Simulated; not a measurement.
# Er2S2F2, r2SCAN +U: a self-consistent calculation at fixed positions

Program: an electronic-structure code (development build), plane waves with its own PAW datasets. The cell is a known structure type with other elements put in, at an estimated volume. It was generated, and needn't be a real material.

## Input

Lengths are in Å, energies in eV and positions fractional. Keys for the starting density, mixing and convergence are left out.

```yaml
crystal:
  lattice:
    - [3.947786, 0.0, 0.0]
    - [0.0, 3.947786, 0.0]
    - [0.0, 0.0, 6.837799]
  atoms:
    - { symbol: Er, position: [0.25, 0.25, 0.23005], spin: 3.0 }
    - { symbol: Er, position: [0.75, 0.75, 0.76995], spin: 3.0 }
    - { symbol: S, position: [0.25, 0.25, 0.6504] }
    - { symbol: S, position: [0.75, 0.75, 0.3496] }
    - { symbol: F, position: [0.75, 0.25, 0.0] }
    - { symbol: F, position: [0.25, 0.75, 0.0] }
kpoints:
  mp_grid: { grid: [5, 5, 3], shift: [0.5, 0.5, 0.0] }
magnetization:
  spin_polarized: true
scf:
  occupations: { method: fermi_dirac }
hamiltonian:
  pseudopotentials: { kind: paw }
  xc: r2scan
  hubbard:
    projectors: atomic
    sites: [{ species: Er, l: f, u: 6.39, j: 0.43 }]
    double_counting: amf
basis:
  ecutwfc: 500
```

## Result

- Free energy: -27654.9310 eV per cell, -4609.1552 eV per atom (its zero depends on the PAW datasets)
- Energy extrapolated to zero smearing: -27654.9310 eV per cell
- Valence electrons: 70
- k-points at the start of the run: 38 (the crystal's symmetry wasn't imposed)
- Spin: collinear
- Total spin moment of the cell: about 6.0 μB

Electrons near each atom are the smooth valence density's integral over a sphere (radii in Å: Er 1.40, S 1.32, F 0.96). The spheres may overlap, only waves up to 11 Å⁻¹ are summed, and the values aren't ionic charges. The spin moments are the program's own, from other spheres that don't overlap.

| Atom | Electrons | Spin moment, μB |
|---|---|---|
| Er 1 | 19.54 | 3.01 |
| Er 2 | 19.54 | 3.01 |
| S 3 | 5.41 | -0.03 |
| S 4 | 5.41 | -0.03 |
| F 5 | 6.74 | -0.01 |
| F 6 | 6.74 | -0.01 |

Long-wave Fourier components of the smooth valence density, as its integral over the cell times exp(-iG·r), in electrons:

| h k l | d, Å | Re | Im |
|---|---|---|---|
| 0 0 1 | 6.838 | 12.1 | 0.00 |
| 0 0 2 | 3.419 | -20.3 | 0.00 |
| 0 1 1 | 3.419 | -25.2 | 0.00 |
| 0 1 -1 | 3.419 | 25.2 | 0.00 |
| 1 0 1 | 3.419 | -25.2 | 0.00 |
| 1 0 -1 | 3.419 | 25.2 | 0.00 |
| 1 1 0 | 2.792 | -21.4 | 0.00 |
| 1 -1 0 | 2.792 | 21.4 | 0.00 |
| 0 1 2 | 2.584 | -10.1 | 0.00 |
| 0 1 -2 | 2.584 | 10.1 | 0.00 |
| 1 0 2 | 2.584 | -10.1 | 0.00 |
| 1 0 -2 | 2.584 | 10.1 | 0.00 |
| 1 1 1 | 2.584 | 9.17 | 0.00 |
| 1 1 -1 | 2.584 | 9.16 | 0.00 |

This state isn't known to be the ground state. An open f shell has many self-consistent states, and a run often ends in a higher one.
